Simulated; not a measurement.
# CoC2O2H5, r2SCAN: a self-consistent calculation at fixed positions

Program: an electronic-structure code (development build), plane waves with its own PAW datasets. The cell is a known structure type with other elements put in, at an estimated volume, with no exact symmetry. It was generated, and needn't be a real material.

## Input

Lengths are in Å, energies in eV and positions fractional. Keys for the starting density, mixing and convergence are left out.

```yaml
crystal:
  lattice:
    - [0.706704, 3.078641, 2.528346]
    - [2.224935, -3.220997, 2.528346]
    - [2.986542, 3.220997, -2.528346]
  atoms:
    - { symbol: Co, position: [0.46058, 0.03012, 0.93218], spin: 3.0 }
    - { symbol: C, position: [0.879, 0.76, 0.415] }
    - { symbol: C, position: [0.605, 0.716, 0.679] }
    - { symbol: O, position: [0.898, 0.547, 0.149] }
    - { symbol: O, position: [0.06, 0.011, 0.485] }
    - { symbol: H, position: [0.389, 0.574, 0.591] }
    - { symbol: H, position: [0.727, 0.585, 0.768] }
    - { symbol: H, position: [0.336, 0.994, 0.132] }
    - { symbol: H, position: [0.2783, 0.1207, 0.867] }
    - { symbol: H, position: [0.667, 0.193, 0.974] }
kpoints:
  mp_grid: { grid: [5, 4, 4], shift: [0.0, 0.5, 0.0] }
magnetization:
  spin_polarized: true
scf:
  occupations: { method: fermi_dirac }
hamiltonian:
  pseudopotentials: { kind: paw }
  xc: r2scan
basis:
  ecutwfc: 500
```

## Result

- Free energy: -6837.8350 eV per cell, -683.7835 eV per atom (its zero depends on the PAW datasets)
- Energy extrapolated to zero smearing: -6837.8350 eV per cell
- Valence electrons: 42
- k-points at the start of the run: 40
- Spin: collinear, with every site's spin moment under 0.01 μB

Electrons near each atom are the smooth valence density's integral over a sphere (radii in Å: Co 1.39, C 1.06, O 0.95, H 0.66). The spheres may overlap, only waves up to 11 Å⁻¹ are summed, and the values aren't ionic charges.

| Atom | Electrons |
|---|---|
| Co 1 | 19.09 |
| C 2 | 5.40 |
| C 3 | 5.04 |
| O 4 | 5.91 |
| O 5 | 5.90 |
| H 6 | 0.83 |
| H 7 | 0.82 |
| H 8 | 1.29 |
| H 9 | 1.30 |
| H 10 | 1.30 |

Long-wave Fourier components of the smooth valence density, as its integral over the cell times exp(-iG·r), in electrons:

| h k l | d, Å | Re | Im |
|---|---|---|---|
| 0 0 1 | 4.426 | 8.70 | 4.02 |
| 0 1 0 | 4.210 | 14.2 | 3.64 |
| 0 1 -1 | 3.998 | 5.44 | -13.5 |
| 1 0 0 | 3.890 | -6.84 | 0.83 |
| 1 0 1 | 3.383 | -12.3 | -13.4 |
| 1 -1 1 | 3.149 | -22.7 | -7.74 |
| 1 1 0 | 2.881 | -14.9 | -5.68 |
| 1 -1 0 | 2.834 | -6.50 | -10.9 |
| 1 0 -1 | 2.609 | -14.9 | 8.78 |
| 0 1 1 | 2.562 | 6.41 | 1.87 |
| 1 1 -1 | 2.528 | -17.0 | 2.17 |
| 0 1 -2 | 2.420 | 9.07 | -16.0 |
| 1 -1 2 | 2.361 | -0.38 | -8.62 |
| 1 1 1 | 2.314 | -13.4 | -2.58 |

This state isn't known to be the ground state.
